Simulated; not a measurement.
# W2O6Na2, r2SCAN: a self-consistent calculation at fixed positions

Program: an electronic-structure code (development build), plane waves with its own PAW datasets. The cell is a known structure type with other elements put in, at an estimated volume. It was generated, and needn't be a real material.

## Input

Lengths are in Å, energies in eV and positions fractional. Keys for the starting density, mixing and convergence are left out.

```yaml
crystal:
  lattice:
    - [0.0, 3.89009658, 3.89009658]
    - [3.89009658, 0.0, 3.89009658]
    - [3.89009658, 3.89009658, 0.0]
  atoms:
    - { symbol: W, position: [0.0, 0.0, 0.0], spin: 1.0 }
    - { symbol: W, position: [0.5, 0.5, 0.5], spin: 1.0 }
    - { symbol: O, position: [0.75, 0.25, 0.25] }
    - { symbol: O, position: [0.25, 0.75, 0.75] }
    - { symbol: O, position: [0.25, 0.75, 0.25] }
    - { symbol: O, position: [0.75, 0.25, 0.75] }
    - { symbol: O, position: [0.25, 0.25, 0.75] }
    - { symbol: O, position: [0.75, 0.75, 0.25] }
    - { symbol: Na, position: [0.25, 0.25, 0.25] }
    - { symbol: Na, position: [0.75, 0.75, 0.75] }
kpoints:
  mp_grid: { grid: [4, 4, 4], shift: [0.0, 0.0, 0.0] }
magnetization:
  spin_polarized: true
scf:
  occupations: { method: fermi_dirac, width: 0.0148 }
hamiltonian:
  pseudopotentials: { kind: paw }
  xc: r2scan
basis:
  ecutwfc: 500
```

## Result

- Free energy: -27190.6219 eV per cell, -2719.0622 eV per atom (its zero depends on the PAW datasets)
- Energy extrapolated to zero smearing: -27190.6205 eV per cell
- Valence electrons: 82
- k-points at the start of the run: 8
- Spin: collinear
- Total spin moment of the cell: about 0.1 μB

Electrons near each atom are the smooth valence density's integral over a sphere (radii in Å: W 1.40, O 0.95, Na 1.40). The spheres may overlap, only waves up to 11 Å⁻¹ are summed, and the values aren't ionic charges. The spin moments are the program's own, from other spheres that don't overlap.

| Atom | Electrons | Spin moment, μB |
|---|---|---|
| W 1 | 13.30 | 0.03 |
| W 2 | 13.30 | 0.03 |
| O 3 | 5.83 | 0.00 |
| O 4 | 5.83 | 0.00 |
| O 5 | 5.83 | 0.00 |
| O 6 | 5.83 | 0.00 |
| O 7 | 5.83 | 0.00 |
| O 8 | 5.83 | 0.00 |
| Na 9 | 8.22 | 0.00 |
| Na 10 | 8.22 | 0.00 |

Long-wave Fourier components of the smooth valence density, as its integral over the cell times exp(-iG·r), in electrons:

| h k l | d, Å | Re | Im |
|---|---|---|---|
| 0 1 1 | 3.890 | 13.8 | 0.00 |
| 1 0 1 | 3.890 | 13.8 | 0.00 |
| 1 1 0 | 3.890 | 13.8 | 0.00 |
| 0 1 -1 | 2.751 | 17.2 | 0.00 |
| 1 0 -1 | 2.751 | 17.2 | 0.00 |
| 1 1 2 | 2.751 | 17.2 | 0.00 |
| 1 2 1 | 2.751 | 17.2 | 0.00 |
| 1 -1 0 | 2.751 | 17.2 | 0.00 |
| 2 1 1 | 2.751 | 17.2 | 0.00 |
| 0 0 2 | 2.246 | -22.9 | 0.00 |
| 0 2 0 | 2.246 | -22.9 | 0.00 |
| 2 0 0 | 2.246 | -22.9 | 0.00 |
| 2 2 2 | 2.246 | -22.9 | 0.00 |
| 0 2 2 | 1.945 | 35.5 | 0.00 |

This state isn't known to be the ground state.
